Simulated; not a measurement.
# Cs2Cl6Re, PBEsol: a self-consistent calculation at fixed positions

Program: an electronic-structure code (development build), plane waves with its own PAW datasets. The cell is a slab in vacuum. It was generated, and needn't be a real material.

## Input

Lengths are in Å, energies in eV and positions fractional. Keys for the starting density, mixing and convergence are left out.

```yaml
crystal:
  lattice:
    - [7.347942, 0.0, 0.0]
    - [-3.638285, 6.328057, 0.0]
    - [0.0, 0.0, 19.9666189]
  atoms:
    - { symbol: Cs, position: [0.496701, 0.504934, 0.57428947] }
    - { symbol: Cs, position: [0.172099, 0.83201, 0.42571054] }
    - { symbol: Cl, position: [0.981402, 0.008663, 0.57234675] }
    - { symbol: Cl, position: [0.136353, 0.321213, 0.42977191] }
    - { symbol: Cl, position: [0.687853, 0.325555, 0.42734462] }
    - { symbol: Cl, position: [0.51509, 0.018753, 0.57015991] }
    - { symbol: Cl, position: [0.981844, 0.465026, 0.57099565] }
    - { symbol: Cl, position: [0.676814, 0.852292, 0.42939656] }
    - { symbol: Re, position: [0.842168, 0.168729, 0.50057255] }
kpoints:
  mp_grid: { grid: [3, 3, 1], shift: [0.0, 0.0, 0.0] }
magnetization:
  spin_polarized: false
scf:
  occupations: { method: fermi_dirac }
  lower_state_search: "off"
hamiltonian:
  pseudopotentials: { kind: paw }
  xc: pbesol
efield:
  axis: 3
  dipole_correction: true
  amplitude: 0.074
basis:
  ecutwfc: 420
```

## Result

- Free energy: -28284.4273 eV per cell, -3142.7141 eV per atom (its zero depends on the PAW datasets)
- Energy extrapolated to zero smearing: -28284.2343 eV per cell
- Valence electrons: 75
- k-points at the start of the run: 5
- Spin: not polarised

Electrons near each atom are the smooth valence density's integral over a sphere (radii in Å: Cs 1.40, Cl 1.28, Re 1.40). The spheres may overlap, only waves up to 11 Å⁻¹ are summed, and the values aren't ionic charges.

| Atom | Electrons |
|---|---|
| Cs 1 | 6.67 |
| Cs 2 | 6.67 |
| Cl 3 | 6.20 |
| Cl 4 | 6.22 |
| Cl 5 | 6.18 |
| Cl 6 | 6.17 |
| Cl 7 | 6.22 |
| Cl 8 | 6.18 |
| Re 9 | 13.47 |

Long-wave Fourier components of the smooth valence density, as its integral over the cell times exp(-iG·r), in electrons:

| h k l | d, Å | Re | Im |
|---|---|---|---|
| 0 0 1 | 19.967 | -67.7 | 0.03 |
| 0 0 2 | 9.983 | 48.4 | -0.07 |
| 0 0 3 | 6.655 | -23.7 | 0.12 |
| 1 0 0 | 6.370 | 8.37 | 13.2 |
| 1 -1 0 | 6.339 | -7.76 | 13.9 |
| 0 1 0 | 6.328 | 7.29 | -13.5 |
| 1 0 1 | 6.069 | -8.67 | -13.9 |
| 1 0 -1 | 6.069 | -7.58 | -11.6 |
| 1 -1 1 | 6.042 | 6.81 | -12.1 |
| 1 -1 -1 | 6.042 | 8.18 | -15.0 |
| 0 1 1 | 6.032 | -6.22 | 12.2 |
| 0 1 -1 | 6.032 | -8.01 | 14.0 |
| 1 0 2 | 5.370 | 8.30 | 13.4 |
| 1 0 -2 | 5.370 | 6.59 | 9.75 |

This state isn't known to be the ground state.
